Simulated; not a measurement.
# Ge2Cl6, r2SCAN: a self-consistent calculation at fixed positions

Program: an electronic-structure code (development build), plane waves with its own PAW datasets. The cell is a known structure type with other elements put in, at an estimated volume. It was generated, and needn't be a real material.

## Input

Lengths are in Å, energies in eV and positions fractional. Keys for the starting density, mixing and convergence are left out.

```yaml
crystal:
  lattice:
    - [6.261527, 0.0, 0.0]
    - [3.130763, -5.483782, 0.0]
    - [2.033536, 0.0, -5.909163]
  atoms:
    - { symbol: Ge, position: [0.1666, 0.6668, 0.0] }
    - { symbol: Ge, position: [0.8334, 0.3332, 0.0] }
    - { symbol: Cl, position: [0.2309, 0.0, 0.7538] }
    - { symbol: Cl, position: [0.7691, 0.0, 0.2462] }
    - { symbol: Cl, position: [0.928, 0.6508, 0.7579] }
    - { symbol: Cl, position: [0.4212, 0.6508, 0.2421] }
    - { symbol: Cl, position: [0.072, 0.3492, 0.2421] }
    - { symbol: Cl, position: [0.5788, 0.3492, 0.7579] }
kpoints:
  mp_grid: { grid: [4, 4, 3], shift: [0.0, 0.5, 0.5] }
magnetization:
  spin_polarized: false
scf:
  occupations: { method: fermi_dirac }
  lower_state_search: "off"
hamiltonian:
  pseudopotentials: { kind: paw }
  xc: r2scan
basis:
  ecutwfc: 500
```

## Result

- Free energy: -15113.0164 eV per cell, -1889.1270 eV per atom (its zero depends on the PAW datasets)
- Energy extrapolated to zero smearing: -15112.9092 eV per cell
- Valence electrons: 70
- k-points at the start of the run: 16
- Spin: not polarised

Electrons near each atom are the smooth valence density's integral over a sphere (radii in Å: Ge 1.40, Cl 1.28). The spheres may overlap, only waves up to 11 Å⁻¹ are summed, and the values aren't ionic charges.

| Atom | Electrons |
|---|---|
| Ge 1 | 12.60 |
| Ge 2 | 12.60 |
| Cl 3 | 6.16 |
| Cl 4 | 6.16 |
| Cl 5 | 6.17 |
| Cl 6 | 6.17 |
| Cl 7 | 6.17 |
| Cl 8 | 6.17 |

Long-wave Fourier components of the smooth valence density, as its integral over the cell times exp(-iG·r), in electrons:

| h k l | d, Å | Re | Im |
|---|---|---|---|
| 0 0 1 | 5.909 | 25.9 | 0.00 |
| 0 1 0 | 5.484 | -13.8 | 0.00 |
| 1 0 0 | 5.210 | 13.3 | 0.00 |
| 1 1 0 | 5.210 | 13.3 | 0.00 |
| 1 0 1 | 4.619 | 12.3 | 0.00 |
| 1 1 1 | 4.619 | 12.3 | 0.00 |
| 0 1 1 | 4.020 | -11.1 | 0.00 |
| 0 1 -1 | 4.020 | -11.1 | 0.00 |
| 1 0 -1 | 3.449 | 9.48 | 0.00 |
| 1 1 -1 | 3.449 | 9.48 | 0.00 |
| 1 -1 0 | 3.111 | -18.8 | 0.00 |
| 1 2 0 | 3.111 | -18.8 | 0.00 |
| 2 1 1 | 3.078 | 19.5 | 0.00 |
| 1 -1 1 | 2.970 | 1.34 | 0.00 |

This state isn't known to be the ground state.
